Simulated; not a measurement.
# F2B2Cl2Hg4, r2SCAN: a self-consistent calculation at fixed positions

Program: an electronic-structure code (development build), plane waves with its own PAW datasets. The cell is a known structure type with other elements put in, then strained and with its atoms displaced. It was generated, and needn't be a real material.

## Input

Lengths are in Å, energies in eV and positions fractional. Keys for the starting density, mixing and convergence are left out.

```yaml
crystal:
  lattice:
    - [-5.698746, -0.019736, 0.000185]
    - [-0.019649, -5.629077, 0.000261]
    - [0.009623, 2.814253, 6.132885]
  atoms:
    - { symbol: F, position: [0.497454, 0.232025, 0.47621] }
    - { symbol: F, position: [0.522024, 0.751764, 0.51172] }
    - { symbol: B, position: [0.007698, 0.263452, 0.485289] }
    - { symbol: B, position: [0.015727, 0.717381, 0.488914] }
    - { symbol: Cl, position: [0.769367, 0.265615, 0.982177] }
    - { symbol: Cl, position: [0.220567, 0.734219, 0.993392] }
    - { symbol: Hg, position: [0.779858, 0.900583, 0.302289] }
    - { symbol: Hg, position: [0.249631, 0.403462, 0.291754] }
    - { symbol: Hg, position: [0.795335, 0.607342, 0.705976] }
    - { symbol: Hg, position: [0.240316, 0.086683, 0.692384] }
kpoints:
  mp_grid: { grid: [3, 4, 3], shift: [0.0, 0.5, 0.5] }
magnetization:
  spin_polarized: false
scf:
  occupations: { method: fermi_dirac }
  lower_state_search: "off"
hamiltonian:
  pseudopotentials: { kind: paw }
  xc: r2scan
basis:
  ecutwfc: 500
```

## Result

- Free energy: -59405.2842 eV per cell, -5940.5284 eV per atom (its zero depends on the PAW datasets)
- Energy extrapolated to zero smearing: -59405.2506 eV per cell
- Valence electrons: 114
- k-points at the start of the run: 18
- Spin: not polarised

Electrons near each atom are the smooth valence density's integral over a sphere (radii in Å: F 0.96, B 1.15, Cl 1.28, Hg 1.40). The spheres may overlap, only waves up to 11 Å⁻¹ are summed, and the values aren't ionic charges.

| Atom | Electrons |
|---|---|
| F 1 | 6.69 |
| F 2 | 6.70 |
| B 3 | 2.46 |
| B 4 | 2.55 |
| Cl 5 | 6.11 |
| Cl 6 | 6.13 |
| Hg 7 | 18.53 |
| Hg 8 | 18.58 |
| Hg 9 | 18.56 |
| Hg 10 | 18.50 |

Long-wave Fourier components of the smooth valence density, as its integral over the cell times exp(-iG·r), in electrons:

| h k l | d, Å | Re | Im |
|---|---|---|---|
| 0 0 1 | 6.133 | -27.4 | -0.23 |
| 1 0 0 | 5.699 | 2.67 | -0.48 |
| 0 1 0 | 5.116 | 0.20 | 2.02 |
| 0 1 -1 | 5.116 | -0.68 | -1.60 |
| 1 0 1 | 4.175 | 6.84 | 2.55 |
| 1 0 -1 | 4.175 | 8.37 | -2.47 |
| 1 1 0 | 3.819 | -26.4 | 4.23 |
| 1 1 -1 | 3.819 | -24.8 | 2.95 |
| 1 -1 0 | 3.795 | 23.1 | -3.70 |
| 1 -1 1 | 3.795 | 25.1 | -4.22 |
| 0 1 1 | 3.308 | -5.43 | 0.44 |
| 0 1 -2 | 3.308 | -1.30 | -0.24 |
| 0 0 2 | 3.067 | -20.7 | 1.34 |
| 1 1 1 | 2.866 | 53.8 | -2.85 |

This state isn't known to be the ground state.
